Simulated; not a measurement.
# Nb6Cs2, BLYP: a self-consistent calculation at fixed positions

Program: an electronic-structure code (development build), plane waves with its own PAW datasets. The cell is a known structure type with other elements put in, at an estimated volume. It was generated, and needn't be a real material.

## Input

Lengths are in Å, energies in eV and positions fractional. Keys for the starting density, mixing and convergence are left out.

```yaml
crystal:
  lattice:
    - [5.78093849, 0.0, 0.0]
    - [0.0, 5.78093849, 0.0]
    - [0.0, 0.0, 5.78093849]
  atoms:
    - { symbol: Nb, position: [0.25, 0.0, 0.5] }
    - { symbol: Nb, position: [0.5, 0.75, 0.0] }
    - { symbol: Nb, position: [0.75, 0.0, 0.5] }
    - { symbol: Nb, position: [0.5, 0.25, 0.0] }
    - { symbol: Nb, position: [0.0, 0.5, 0.75] }
    - { symbol: Nb, position: [0.0, 0.5, 0.25] }
    - { symbol: Cs, position: [0.0, 0.0, 0.0] }
    - { symbol: Cs, position: [0.5, 0.5, 0.5] }
kpoints:
  mp_grid: { grid: [3, 3, 3], shift: [0.0, 0.0, 0.0] }
magnetization:
  spin_polarized: false
scf:
  occupations: { method: fermi_dirac }
  lower_state_search: "off"
hamiltonian:
  pseudopotentials: { kind: paw }
  xc: blyp
basis:
  ecutwfc: 420
```

## Result

- Free energy: -38756.6543 eV per cell, -4844.5818 eV per atom (its zero depends on the PAW datasets)
- Energy extrapolated to zero smearing: -38756.5187 eV per cell
- Valence electrons: 96
- k-points at the start of the run: 4
- Spin: not polarised

Electrons near each atom are the smooth valence density's integral over a sphere (radii in Å: Nb 1.40, Cs 1.40). The spheres may overlap, only waves up to 11 Å⁻¹ are summed, and the values aren't ionic charges.

| Atom | Electrons |
|---|---|
| Nb 1 | 11.17 |
| Nb 2 | 11.17 |
| Nb 3 | 11.17 |
| Nb 4 | 11.17 |
| Nb 5 | 11.17 |
| Nb 6 | 11.17 |
| Cs 7 | 6.84 |
| Cs 8 | 6.84 |

Long-wave Fourier components of the smooth valence density, as its integral over the cell times exp(-iG·r), in electrons:

| h k l | d, Å | Re | Im |
|---|---|---|---|
| 0 1 1 | 4.088 | -8.41 | 0.00 |
| 0 1 -1 | 4.088 | -8.41 | 0.00 |
| 1 0 1 | 4.088 | -8.41 | 0.00 |
| 1 0 -1 | 4.088 | -8.41 | 0.00 |
| 1 1 0 | 4.088 | -8.41 | 0.00 |
| 1 -1 0 | 4.088 | -8.41 | 0.00 |
| 0 0 2 | 2.890 | 18.5 | 0.00 |
| 0 2 0 | 2.890 | 18.5 | 0.00 |
| 2 0 0 | 2.890 | 18.5 | 0.00 |
| 0 1 2 | 2.585 | 22.3 | 0.00 |
| 0 1 -2 | 2.585 | 22.3 | 0.00 |
| 0 2 1 | 2.585 | -22.3 | 0.00 |
| 0 2 -1 | 2.585 | -22.3 | 0.00 |
| 1 0 2 | 2.585 | -22.3 | 0.00 |

This state isn't known to be the ground state.
